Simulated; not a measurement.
# RbSiH4, r2SCAN: a self-consistent calculation at fixed positions

Program: an electronic-structure code (development build), plane waves with its own PAW datasets. The cell is a known structure type with other elements put in, at an estimated volume. It was generated, and needn't be a real material.

## Input

Lengths are in Å, energies in eV and positions fractional. Keys for the starting density, mixing and convergence are left out.

```yaml
crystal:
  lattice:
    - [2.750459, 2.630765, 0.0]
    - [2.750459, -2.630765, 0.0]
    - [0.0, 0.0, -4.006686]
  atoms:
    - { symbol: Rb, position: [0.0, 0.0, 0.0] }
    - { symbol: Si, position: [0.5, 0.5, 0.5] }
    - { symbol: H, position: [0.501, 0.259, 0.673] }
    - { symbol: H, position: [0.499, 0.741, 0.673] }
    - { symbol: H, position: [0.259, 0.501, 0.327] }
    - { symbol: H, position: [0.741, 0.499, 0.327] }
kpoints:
  mp_grid: { grid: [5, 5, 5], shift: [0.0, 0.0, 0.0] }
magnetization:
  spin_polarized: false
scf:
  occupations: { method: fermi_dirac }
  lower_state_search: "off"
hamiltonian:
  pseudopotentials: { kind: paw }
  xc: r2scan
basis:
  ecutwfc: 500
```

## Result

- Free energy: -3971.8968 eV per cell, -661.9828 eV per atom (its zero depends on the PAW datasets)
- Energy extrapolated to zero smearing: -3971.8708 eV per cell
- Valence electrons: 17
- k-points at the start of the run: 27
- Spin: not polarised

Electrons near each atom are the smooth valence density's integral over a sphere (radii in Å: Rb 1.40, Si 1.40, H 0.66). The spheres may overlap, only waves up to 11 Å⁻¹ are summed, and the values aren't ionic charges.

| Atom | Electrons |
|---|---|
| Rb 1 | 7.60 |
| Si 2 | 5.71 |
| H 3 | 0.99 |
| H 4 | 0.99 |
| H 5 | 0.99 |
| H 6 | 0.99 |

Long-wave Fourier components of the smooth valence density, as its integral over the cell times exp(-iG·r), in electrons:

| h k l | d, Å | Re | Im |
|---|---|---|---|
| 0 0 1 | 4.007 | 2.07 | 0.00 |
| 0 1 0 | 3.802 | 1.73 | 0.00 |
| 1 0 0 | 3.802 | 1.73 | 0.00 |
| 0 1 1 | 2.758 | 5.30 | 1.24 |
| 0 1 -1 | 2.758 | 5.30 | -1.24 |
| 1 0 1 | 2.758 | 5.30 | -1.24 |
| 1 0 -1 | 2.758 | 5.30 | 1.24 |
| 1 1 0 | 2.751 | 4.71 | 0.00 |
| 1 -1 0 | 2.631 | 4.30 | 0.00 |
| 1 1 1 | 2.268 | 2.12 | 0.00 |
| 1 1 -1 | 2.268 | 2.12 | 0.00 |
| 1 -1 1 | 2.199 | 2.04 | 0.00 |
| 1 -1 -1 | 2.199 | 2.04 | 0.00 |
| 0 0 2 | 2.003 | 0.76 | 0.00 |

This state isn't known to be the ground state.
